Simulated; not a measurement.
# Au2La2Mg4, PBE: a self-consistent calculation at fixed positions

Program: an electronic-structure code (development build), plane waves with its own PAW datasets. The cell is disordered. It was generated, and needn't be a real material.

## Input

Lengths are in Å, energies in eV and positions fractional. Keys for the starting density, mixing and convergence are left out.

```yaml
crystal:
  lattice:
    - [6.006274, 1.259009, 0.477097]
    - [0.751464, 5.800728, -0.014115]
    - [1.081956, 0.401468, 5.925501]
  atoms:
    - { symbol: Au, position: [0.207028, 0.092482, 0.839601] }
    - { symbol: Au, position: [0.993575, 0.253913, 0.261561] }
    - { symbol: La, position: [0.661567, 0.609933, 0.646064] }
    - { symbol: La, position: [0.346515, 0.73115, 0.222014] }
    - { symbol: Mg, position: [0.844496, 0.807363, 0.14871] }
    - { symbol: Mg, position: [0.913073, 0.988616, 0.640789] }
    - { symbol: Mg, position: [0.494837, 0.148735, 0.436903] }
    - { symbol: Mg, position: [0.530196, 0.216739, 0.982008] }
kpoints:
  mp_grid: { grid: [3, 3, 3], shift: [0.0, 0.5, 0.5] }
magnetization:
  spin_polarized: false
scf:
  occupations: { method: fermi_dirac }
  lower_state_search: "off"
hamiltonian:
  pseudopotentials: { kind: paw }
  xc: pbe
basis:
  ecutwfc: 420
```

## Result

- Free energy: -46494.0123 eV per cell, -5811.7515 eV per atom (its zero depends on the PAW datasets)
- Energy extrapolated to zero smearing: -46493.9121 eV per cell
- Valence electrons: 100
- k-points at the start of the run: 14
- Spin: not polarised

Electrons near each atom are the smooth valence density's integral over a sphere (radii in Å: Au 1.40, La 1.40, Mg 1.40). The spheres may overlap, only waves up to 11 Å⁻¹ are summed, and the values aren't ionic charges.

| Atom | Electrons |
|---|---|
| Au 1 | 17.93 |
| Au 2 | 17.87 |
| La 3 | 8.29 |
| La 4 | 8.32 |
| Mg 5 | 9.01 |
| Mg 6 | 9.12 |
| Mg 7 | 9.06 |
| Mg 8 | 9.12 |

Long-wave Fourier components of the smooth valence density, as its integral over the cell times exp(-iG·r), in electrons:

| h k l | d, Å | Re | Im |
|---|---|---|---|
| 0 0 1 | 5.822 | 4.42 | -6.79 |
| 1 0 0 | 5.629 | 7.08 | -1.66 |
| 0 1 0 | 5.526 | 25.2 | -19.4 |
| 1 1 0 | 4.773 | -2.74 | -13.8 |
| 1 0 1 | 4.675 | 5.27 | -16.2 |
| 1 1 1 | 4.149 | -1.03 | 0.76 |
| 0 1 -1 | 4.008 | 3.81 | -12.0 |
| 0 1 1 | 4.007 | 2.06 | 7.58 |
| 1 0 -1 | 3.618 | -5.69 | -1.59 |
| 1 -1 0 | 3.435 | 16.7 | -5.28 |
| 1 1 -1 | 3.358 | -5.15 | -2.04 |
| 1 -1 1 | 3.180 | 20.6 | 7.55 |
| 2 1 1 | 2.923 | -41.3 | -4.64 |
| 0 0 2 | 2.911 | -12.5 | 0.18 |

This state isn't known to be the ground state.
